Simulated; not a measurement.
# TbPd2B2, PBE: a self-consistent calculation at fixed positions

Program: an electronic-structure code (development build), plane waves with its own PAW datasets. The cell is a known structure type with other elements put in, then strained and with its atoms displaced. It was generated, and needn't be a real material.

## Input

Lengths are in Å, energies in eV and positions fractional. Keys for the starting density, mixing and convergence are left out.

```yaml
crystal:
  lattice:
    - [0.032563, 3.72307, -0.03413]
    - [3.677903, 0.032563, -0.059525]
    - [1.927753, 1.919397, -4.383824]
  atoms:
    - { symbol: Tb, position: [0.019401, 0.004604, 0.961128] }
    - { symbol: Pd, position: [0.748097, 0.231516, 0.490926] }
    - { symbol: Pd, position: [0.281126, 0.75624, 0.45839] }
    - { symbol: B, position: [0.382414, 0.403558, 0.208662] }
    - { symbol: B, position: [0.603186, 0.599552, 0.795317] }
kpoints:
  mp_grid: { grid: [5, 5, 4], shift: [0.0, 0.0, 0.0] }
magnetization:
  spin_polarized: true
scf:
  occupations: { method: fermi_dirac, width: 0.0539 }
hamiltonian:
  pseudopotentials: { kind: paw }
  xc: pbe
basis:
  ecutwfc: 420
```

## Result

- Free energy: -24202.3554 eV per cell, -4840.4711 eV per atom (its zero depends on the PAW datasets)
- Energy extrapolated to zero smearing: -24202.3257 eV per cell
- Valence electrons: 61
- k-points at the start of the run: 51
- Spin: collinear
- Total spin moment of the cell: about 6.0 μB

Electrons near each atom are the smooth valence density's integral over a sphere (radii in Å: Tb 1.40, Pd 1.40, B 1.15). The spheres may overlap, only waves up to 11 Å⁻¹ are summed, and the values aren't ionic charges. The spin moments are the program's own, from other spheres that don't overlap.

| Atom | Electrons | Spin moment, μB |
|---|---|---|
| Tb 1 | 17.08 | 5.95 |
| Pd 2 | 17.92 | 0.01 |
| Pd 3 | 17.92 | 0.01 |
| B 4 | 3.13 | -0.01 |
| B 5 | 2.95 | -0.01 |

Long-wave Fourier components of the smooth valence density, as its integral over the cell times exp(-iG·r), in electrons:

| h k l | d, Å | Re | Im |
|---|---|---|---|
| 0 0 1 | 4.335 | -13.0 | -1.04 |
| 1 0 1 | 3.443 | 9.91 | 1.46 |
| 0 1 1 | 3.425 | 10.4 | 2.91 |
| 1 0 0 | 3.398 | 7.35 | -1.41 |
| 0 1 0 | 3.345 | 11.8 | -0.24 |
| 1 1 1 | 2.638 | -8.10 | -1.19 |
| 1 -1 0 | 2.593 | -8.02 | 1.85 |
| 0 1 2 | 2.309 | 6.50 | 3.18 |
| 1 0 2 | 2.303 | 10.6 | 3.64 |
| 1 1 2 | 2.291 | 26.0 | 7.60 |
| 1 0 -1 | 2.263 | 12.2 | -4.01 |
| 0 1 -1 | 2.237 | 5.70 | -1.97 |
| 1 -1 -1 | 2.236 | 24.8 | -7.71 |
| 1 1 0 | 2.218 | 25.6 | -2.15 |

This state isn't known to be the ground state. An open f shell has many self-consistent states, and a run often ends in a higher one.
